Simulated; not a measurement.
# Nb4Pt4Si4, a composed functional: a self-consistent calculation at fixed positions

Program: an electronic-structure code (development build), plane waves with its own PAW datasets. The cell is a slab in vacuum. It was generated, and needn't be a real material.

## Input

Lengths are in Å, energies in eV and positions fractional. Keys for the starting density, mixing and convergence are left out.

```yaml
crystal:
  lattice:
    - [8.387097, 0.0, 0.0]
    - [-0.024394, 6.527358, 0.0]
    - [0.0, 0.0, 14.20832]
  atoms:
    - { symbol: Nb, position: [0.287782, 0.01843, 0.141412] }
    - { symbol: Nb, position: [0.783176, 0.47155, 0.143091] }
    - { symbol: Nb, position: [0.425654, 0.522856, 0.101791] }
    - { symbol: Nb, position: [0.920064, 0.979772, 0.106913] }
    - { symbol: Pt, position: [0.614105, 0.153192, 0.043952] }
    - { symbol: Pt, position: [0.098949, 0.364445, 0.04503] }
    - { symbol: Pt, position: [0.104186, 0.654274, 0.196507] }
    - { symbol: Pt, position: [0.601837, 0.841262, 0.1995] }
    - { symbol: Si, position: [0.655311, 0.766277, 0.023599] }
    - { symbol: Si, position: [0.165812, 0.723667, 0.03378] }
    - { symbol: Si, position: [0.050771, 0.260108, 0.217134] }
    - { symbol: Si, position: [0.553993, 0.227956, 0.214704] }
kpoints:
  mp_grid: { grid: [2, 3, 1], shift: [0.0, 0.5, 0.0] }
magnetization:
  spin_polarized: false
scf:
  occupations: { method: fermi_dirac }
  lower_state_search: "off"
hamiltonian:
  pseudopotentials: { kind: paw }
  xc: { exchange: { slater: 0.84, b88: 0.16 }, correlation: lyp }
basis:
  ecutwfc: 420
```

## Result

- Free energy: -68907.5262 eV per cell, -5742.2938 eV per atom (its zero depends on the PAW datasets)
- Energy extrapolated to zero smearing: -68907.2839 eV per cell
- Valence electrons: 140
- k-points at the start of the run: 4
- Spin: not polarised

Electrons near each atom are the smooth valence density's integral over a sphere (radii in Å: Nb 1.40, Pt 1.40, Si 1.40). The spheres may overlap, only waves up to 11 Å⁻¹ are summed, and the values aren't ionic charges.

| Atom | Electrons |
|---|---|
| Nb 1 | 11.01 |
| Nb 2 | 11.03 |
| Nb 3 | 11.04 |
| Nb 4 | 11.00 |
| Pt 5 | 16.85 |
| Pt 6 | 16.87 |
| Pt 7 | 16.89 |
| Pt 8 | 16.83 |
| Si 9 | 3.16 |
| Si 10 | 3.42 |
| Si 11 | 3.19 |
| Si 12 | 3.24 |

Long-wave Fourier components of the smooth valence density, as the integral over the cell of the density times exp(-iG·r), in electrons:

| h k l | d, Å | Re | Im |
|---|---|---|---|
| 0 0 1 | 14.208 | 89.6 | -86.5 |
| 1 0 0 | 8.387 | 0.14 | 1.43 |
| 1 0 1 | 7.223 | 0.79 | 0.91 |
| 1 0 -1 | 7.223 | -0.20 | 1.17 |
| 0 0 2 | 7.104 | 2.84 | -86.0 |
| 0 1 0 | 6.527 | -1.62 | 1.18 |
| 0 1 1 | 5.931 | 11.0 | -10.5 |
| 0 1 -1 | 5.931 | -14.5 | -11.0 |
| 1 0 2 | 5.421 | 0.50 | -0.12 |
| 1 0 -2 | 5.421 | -0.04 | 1.14 |
| 1 -1 0 | 5.160 | -17.6 | 12.6 |
| 1 1 0 | 5.142 | -12.9 | 11.3 |
| 1 -1 1 | 4.851 | -5.43 | 20.3 |
| 1 -1 -1 | 4.851 | -13.2 | -0.65 |

This state isn't known to be the ground state.
